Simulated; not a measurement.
# O2N2H3, r2SCAN: a self-consistent calculation at fixed positions

Program: an electronic-structure code (development build), plane waves with its own PAW datasets. The system is an isolated atom, molecule or cluster in a periodic box.

## Input

Lengths are in Å, energies in eV and positions fractional. Keys for the starting density, mixing and convergence are left out.

```yaml
crystal:
  lattice:
    - [11.09971, 0.0, 0.0]
    - [0.0, 12.938879, 0.0]
    - [0.0, 0.0, 12.337258]
  atoms:
    - { symbol: O, position: [0.495516363, 0.53644255, 0.428271945], spin: 0.6 }
    - { symbol: "N", position: [0.529789614, 0.546682373, 0.534485544], spin: 0.6 }
    - { symbol: O, position: [0.43660797, 0.512562896, 0.594235631], spin: 0.6 }
    - { symbol: "N", position: [0.456544983, 0.4124965, 0.614800967], spin: -1.88 }
    - { symbol: H, position: [0.56339203, 0.560292018, 0.385199033], spin: 0.6 }
    - { symbol: H, position: [0.53249672, 0.626347398, 0.545916685], spin: 0.6 }
    - { symbol: H, position: [0.462083055, 0.373652602, 0.544298588], spin: 0.6 }
kpoints:
  mp_grid: { grid: [1, 1, 1], shift: [0.0, 0.0, 0.0] }
magnetization:
  spin_polarized: true
scf:
  occupations: { method: fermi_dirac }
  lower_state_search: "off"
hamiltonian:
  pseudopotentials: { kind: paw }
  xc: r2scan
basis:
  ecutwfc: 500
```

## Result

- Free energy: -1947.0517 eV per cell, -278.1502 eV per atom (its zero depends on the PAW datasets)
- Valence electrons: 25
- Spin: collinear
- Total spin moment of the cell: about -1.0 μB

Electrons near each atom are the smooth valence density's integral over a sphere (radii in Å: O 0.95, N 1.02, H 0.66). The spheres may overlap, only waves up to 11 Å⁻¹ are summed, and the values aren't ionic charges. The spin moments are the program's own, from other spheres that don't overlap.

| Atom | Electrons | Spin moment, μB |
|---|---|---|
| O 1 | 6.03 | 0.00 |
| N 2 | 5.79 | -0.01 |
| O 3 | 6.11 | -0.07 |
| N 4 | 5.26 | -0.23 |
| H 5 | 1.04 | 0.00 |
| H 6 | 0.94 | 0.00 |
| H 7 | 1.00 | 0.00 |

Long-wave Fourier components of the smooth valence density, as its integral over the cell times exp(-iG·r), in electrons:

| h k l | d, Å | Re | Im |
|---|---|---|---|
| 0 1 0 | 12.939 | -22.8 | 0.88 |
| 0 0 1 | 12.337 | -21.1 | 5.05 |
| 1 0 0 | 11.100 | -23.4 | -2.65 |
| 0 1 1 | 8.929 | 21.2 | -5.58 |
| 0 1 -1 | 8.929 | 17.3 | 3.10 |
| 1 1 0 | 8.425 | 20.2 | 1.54 |
| 1 -1 0 | 8.425 | 22.3 | 3.31 |
| 1 0 1 | 8.252 | 21.8 | -2.57 |
| 1 0 -1 | 8.252 | 17.7 | 6.40 |
| 1 1 1 | 6.957 | -20.8 | 2.84 |
| 1 1 -1 | 6.957 | -13.5 | -3.94 |
| 1 -1 1 | 6.957 | -18.9 | 1.32 |
| 1 -1 -1 | 6.957 | -18.9 | -7.26 |
| 0 2 0 | 6.469 | 17.2 | -2.24 |

This state isn't known to be the ground state.
